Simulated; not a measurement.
# Mg2Sn2Ni4, LDA: a self-consistent calculation at fixed positions

Program: an electronic-structure code (development build), plane waves with its own PAW datasets. The cell is strained, with displaced atoms. It was generated, and needn't be a real material.

## Input

Lengths are in Å, energies in eV and positions fractional. Keys for the starting density, mixing and convergence are left out.

```yaml
crystal:
  lattice:
    - [-3.032365, -0.00671, 3.04006]
    - [3.0394, 0.007324, 3.047095]
    - [0.014034, 6.060225, 0.000614]
  atoms:
    - { symbol: Mg, position: [0.009258, 0.977464, 0.537218] }
    - { symbol: Mg, position: [0.458543, 0.501314, 0.021862] }
    - { symbol: Sn, position: [0.983031, 0.021145, 0.032131] }
    - { symbol: Sn, position: [0.503284, 0.476997, 0.50325] }
    - { symbol: Ni, position: [0.934709, 0.429997, 0.233731] }
    - { symbol: Ni, position: [0.458575, 0.00488, 0.736198] }
    - { symbol: Ni, position: [0.916901, 0.51137, 0.750232] }
    - { symbol: Ni, position: [0.537797, 0.005029, 0.245446] }
kpoints:
  mp_grid: { grid: [4, 4, 3], shift: [0.0, 0.5, 0.0] }
magnetization:
  spin_polarized: false
scf:
  occupations: { method: fermi_dirac, width: 0.0239 }
  lower_state_search: "off"
hamiltonian:
  pseudopotentials: { kind: paw }
  xc: lda
basis:
  ecutwfc: 420
```

## Result

- Free energy: -38656.4471 eV per cell, -4832.0559 eV per atom (its zero depends on the PAW datasets)
- Energy extrapolated to zero smearing: -38656.4428 eV per cell
- Valence electrons: 120
- k-points at the start of the run: 24
- Spin: not polarised

Electrons near each atom are the smooth valence density's integral over a sphere (radii in Å: Mg 1.40, Sn 1.40, Ni 1.38). The spheres may overlap, only waves up to 11 Å⁻¹ are summed, and the values aren't ionic charges.

| Atom | Electrons |
|---|---|
| Mg 1 | 9.41 |
| Mg 2 | 9.37 |
| Sn 3 | 12.77 |
| Sn 4 | 12.64 |
| Ni 5 | 18.13 |
| Ni 6 | 17.77 |
| Ni 7 | 17.80 |
| Ni 8 | 17.94 |

Long-wave Fourier components of the smooth valence density, as its integral over the cell times exp(-iG·r), in electrons:

| h k l | d, Å | Re | Im |
|---|---|---|---|
| 0 0 1 | 6.060 | 0.68 | -1.27 |
| 0 1 0 | 4.304 | 1.45 | -8.21 |
| 1 0 0 | 4.294 | -2.21 | 12.5 |
| 0 1 1 | 3.515 | -6.77 | -2.16 |
| 1 0 -1 | 3.509 | -0.02 | 0.10 |
| 0 1 -1 | 3.503 | 8.74 | -0.78 |
| 1 0 1 | 3.498 | 11.5 | 0.53 |
| 1 1 0 | 3.044 | -17.5 | -12.7 |
| 1 -1 0 | 3.036 | -21.7 | -7.38 |
| 0 0 2 | 3.030 | -25.4 | -14.8 |
| 1 1 1 | 2.720 | 2.09 | -4.59 |
| 1 1 -1 | 2.720 | -2.71 | 3.31 |
| 1 -1 -1 | 2.719 | -15.9 | 4.66 |
| 1 -1 1 | 2.709 | 14.2 | 8.31 |

This state isn't known to be the ground state.
